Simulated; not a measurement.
# Al4O2, a composed functional: a self-consistent calculation at fixed positions

Program: an electronic-structure code (development build), plane waves with its own PAW datasets. The cell is a known structure type with other elements put in, at an estimated volume. It was generated, and needn't be a real material.

## Input

Lengths are in Å, energies in eV and positions fractional. Keys for the starting density, mixing and convergence are left out.

```yaml
crystal:
  lattice:
    - [0.0, 3.244421, 3.244421]
    - [3.244421, 0.0, 3.244421]
    - [3.244421, 3.244421, 0.0]
  atoms:
    - { symbol: Al, position: [0.625, 0.625, 0.625] }
    - { symbol: Al, position: [0.125, 0.625, 0.625] }
    - { symbol: Al, position: [0.625, 0.625, 0.125] }
    - { symbol: Al, position: [0.625, 0.125, 0.625] }
    - { symbol: O, position: [0.0, 0.0, 0.0] }
    - { symbol: O, position: [0.25, 0.25, 0.25] }
kpoints:
  mp_grid: { grid: [3, 3, 3], shift: [0, 0, 0] }
magnetization:
  spin_polarized: false
scf:
  occupations: { method: gaussian, width: 0.0215 }
hamiltonian:
  pseudopotentials: { kind: paw }
  xc: { preset: r2scan0, exx: 0.23 }
basis:
  ecutwfc: 500
```

## Result

The hybrid ran on the mesh above. Its free energy and density were then corrected to a 5×5×5 mesh, by adding the change that an r2SCAN run showed between the two meshes.

- Free energy: -3283.7782 eV per cell, -547.2964 eV per atom (its zero depends on the PAW datasets)
- Valence electrons: 24
- k-points at the start of the run: 4
- Spin: not polarised

Electrons near each atom are the smooth valence density's integral over a sphere (radii in Å: Al 1.40, O 0.95). The spheres may overlap, only waves up to 11 Å⁻¹ are summed, and the values aren't ionic charges.

| Atom | Electrons |
|---|---|
| Al 1 | 2.81 |
| Al 2 | 2.81 |
| Al 3 | 2.81 |
| Al 4 | 2.81 |
| O 5 | 5.45 |
| O 6 | 5.45 |

Long-wave Fourier components of the smooth valence density, as its integral over the cell times exp(-iG·r), in electrons:

| h k l | d, Å | Re | Im |
|---|---|---|---|
| 0 0 1 | 3.746 | 3.51 | -3.51 |
| 0 1 0 | 3.746 | 3.51 | -3.51 |
| 1 0 0 | 3.746 | 3.51 | -3.51 |
| 1 1 1 | 3.746 | 3.51 | 3.51 |
| 0 1 -1 | 2.294 | 7.39 | 0.00 |
| 1 0 -1 | 2.294 | 7.39 | 0.00 |
| 1 1 2 | 2.294 | 7.39 | 0.00 |
| 1 2 1 | 2.294 | 7.39 | 0.00 |
| 1 -1 0 | 2.294 | 7.39 | 0.00 |
| 2 1 1 | 2.294 | 7.39 | 0.00 |
| 0 1 2 | 1.956 | 2.53 | 2.53 |
| 0 2 1 | 1.956 | 2.53 | 2.53 |
| 1 0 2 | 1.956 | 2.53 | 2.53 |
| 1 1 -1 | 1.956 | 2.53 | -2.53 |

This state isn't known to be the ground state.
